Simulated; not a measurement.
# SiPtMn, PBE0: a self-consistent calculation at fixed positions

Program: an electronic-structure code (development build), plane waves with its own PAW datasets. The cell is a known structure type with other elements put in, then strained and with its atoms displaced. It was generated, and needn't be a real material.

## Input

Lengths are in Å, energies in eV and positions fractional. Keys for the starting density, mixing and convergence are left out.

```yaml
crystal:
  lattice:
    - [-0.016485, 2.997604, 2.993879]
    - [2.99095, -0.007762, 2.985156]
    - [2.984004, 2.981935, -0.000816]
  atoms:
    - { symbol: Si, position: [0.971815, 0.997031, 0.003779] }
    - { symbol: Pt, position: [0.553205, 0.487813, 0.484188] }
    - { symbol: Mn, position: [0.253123, 0.222081, 0.259926] }
kpoints:
  mp_grid: { grid: [3, 3, 3], shift: [0, 0, 0] }
magnetization:
  spin_polarized: false
scf:
  occupations: { method: methfessel_paxton, width: 0.0207 }
hamiltonian:
  pseudopotentials: { kind: paw }
  xc: pbe0
basis:
  ecutwfc: 420
```

## Result

The hybrid ran on the mesh above. Its free energy and density were then corrected to a 5×5×5 mesh, by adding the change that a PBE run showed between the two meshes.

- Free energy: -17054.0348 eV per cell, -5684.6783 eV per atom (its zero depends on the PAW datasets)
- Valence electrons: 37
- k-points at the start of the run: 14
- Spin: not polarised

Electrons near each atom are the smooth valence density's integral over a sphere (radii in Å: Si 1.40, Pt 1.40, Mn 1.40). The spheres may overlap, only waves up to 11 Å⁻¹ are summed, and the values aren't ionic charges.

| Atom | Electrons |
|---|---|
| Si 1 | 3.10 |
| Pt 2 | 16.95 |
| Mn 3 | 14.66 |

Long-wave Fourier components of the smooth valence density, as its integral over the cell times exp(-iG·r), in electrons:

| h k l | d, Å | Re | Im |
|---|---|---|---|
| 1 0 0 | 3.472 | -10.4 | -6.96 |
| 0 1 0 | 3.458 | -8.74 | -12.0 |
| 0 0 1 | 3.448 | -11.4 | -12.4 |
| 1 1 1 | 3.446 | -11.7 | 13.3 |
| 0 1 1 | 2.996 | 1.24 | 0.71 |
| 1 0 1 | 2.994 | 1.15 | -1.53 |
| 1 1 0 | 2.990 | 1.18 | -4.22 |
| 1 -1 0 | 2.126 | 14.4 | -4.35 |
| 1 0 -1 | 2.120 | 14.3 | -2.60 |
| 2 1 1 | 2.118 | 14.0 | -2.71 |
| 1 2 1 | 2.113 | 14.7 | 1.55 |
| 0 1 -1 | 2.113 | 14.7 | 1.68 |
| 1 1 2 | 2.109 | 14.9 | -0.16 |
| 1 -1 -1 | 1.812 | -3.90 | 9.23 |

A later search on this cell and these settings reached a state 19 meV per atom lower, so the state above isn't the ground state.
